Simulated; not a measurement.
# Ta6Pb2, r2SCAN: a self-consistent calculation at fixed positions

Program: an electronic-structure code (development build), plane waves with its own PAW datasets. The cell is a known structure type with other elements put in, then strained and with its atoms displaced. It was generated, and needn't be a real material.

## Input

Lengths are in Å, energies in eV and positions fractional. Keys for the starting density, mixing and convergence are left out.

```yaml
crystal:
  lattice:
    - [2.545747, 4.30738, -0.021352]
    - [-2.543397, 4.306023, -0.005796]
    - [-0.027606, -0.027816, 9.097518]
  atoms:
    - { symbol: Ta, position: [0.332608, 0.340977, 0.558127] }
    - { symbol: Ta, position: [0.663766, 0.66495, 0.060218] }
    - { symbol: Ta, position: [0.328923, 0.343019, 0.937702] }
    - { symbol: Ta, position: [0.656592, 0.659431, 0.442201] }
    - { symbol: Pb, position: [0.32677, 0.338442, 0.250988] }
    - { symbol: Pb, position: [0.664088, 0.660279, 0.748866] }
    - { symbol: Ta, position: [0.015131, 0.993392, 0.253335] }
    - { symbol: Ta, position: [0.992236, 0.004126, 0.741707] }
kpoints:
  mp_grid: { grid: [4, 4, 2], shift: [0.5, 0.5, 0.0] }
magnetization:
  spin_polarized: false
scf:
  occupations: { method: fermi_dirac }
  lower_state_search: "off"
hamiltonian:
  pseudopotentials: { kind: paw }
  xc: r2scan
basis:
  ecutwfc: 500
```

## Result

- Free energy: -83497.3815 eV per cell, -10437.1727 eV per atom (its zero depends on the PAW datasets)
- Energy extrapolated to zero smearing: -83497.2613 eV per cell
- Valence electrons: 106
- k-points at the start of the run: 16
- Spin: not polarised

Electrons near each atom are the smooth valence density's integral over a sphere (radii in Å: Ta 1.40, Pb 1.40). The spheres may overlap, only waves up to 11 Å⁻¹ are summed, and the values aren't ionic charges.

| Atom | Electrons |
|---|---|
| Ta 1 | 10.88 |
| Ta 2 | 10.84 |
| Ta 3 | 10.84 |
| Ta 4 | 10.87 |
| Pb 5 | 12.29 |
| Pb 6 | 12.29 |
| Ta 7 | 10.79 |
| Ta 8 | 10.79 |

Long-wave Fourier components of the smooth valence density, as the integral over the cell of the density times exp(-iG·r), in electrons:

| h k l | d, Å | Re | Im |
|---|---|---|---|
| 0 0 1 | 9.097 | -1.23 | 0.15 |
| 0 0 2 | 4.549 | -11.7 | -0.46 |
| 1 0 0 | 4.382 | -10.4 | -1.26 |
| 0 1 0 | 4.380 | -12.1 | 0.36 |
| 1 1 0 | 4.307 | -7.86 | -0.84 |
| 1 0 -1 | 3.961 | 7.12 | 0.34 |
| 0 1 1 | 3.950 | -5.35 | -0.05 |
| 0 1 -1 | 3.943 | 4.70 | 0.51 |
| 1 0 1 | 3.935 | -7.13 | -0.08 |
| 1 1 -1 | 3.902 | -6.03 | -0.10 |
| 1 1 1 | 3.883 | 3.74 | 0.53 |
| 1 0 -2 | 3.169 | -17.0 | 0.93 |
| 0 1 2 | 3.159 | -15.5 | -0.48 |
| 0 1 -2 | 3.152 | -16.5 | 0.85 |

This state isn't known to be the ground state.
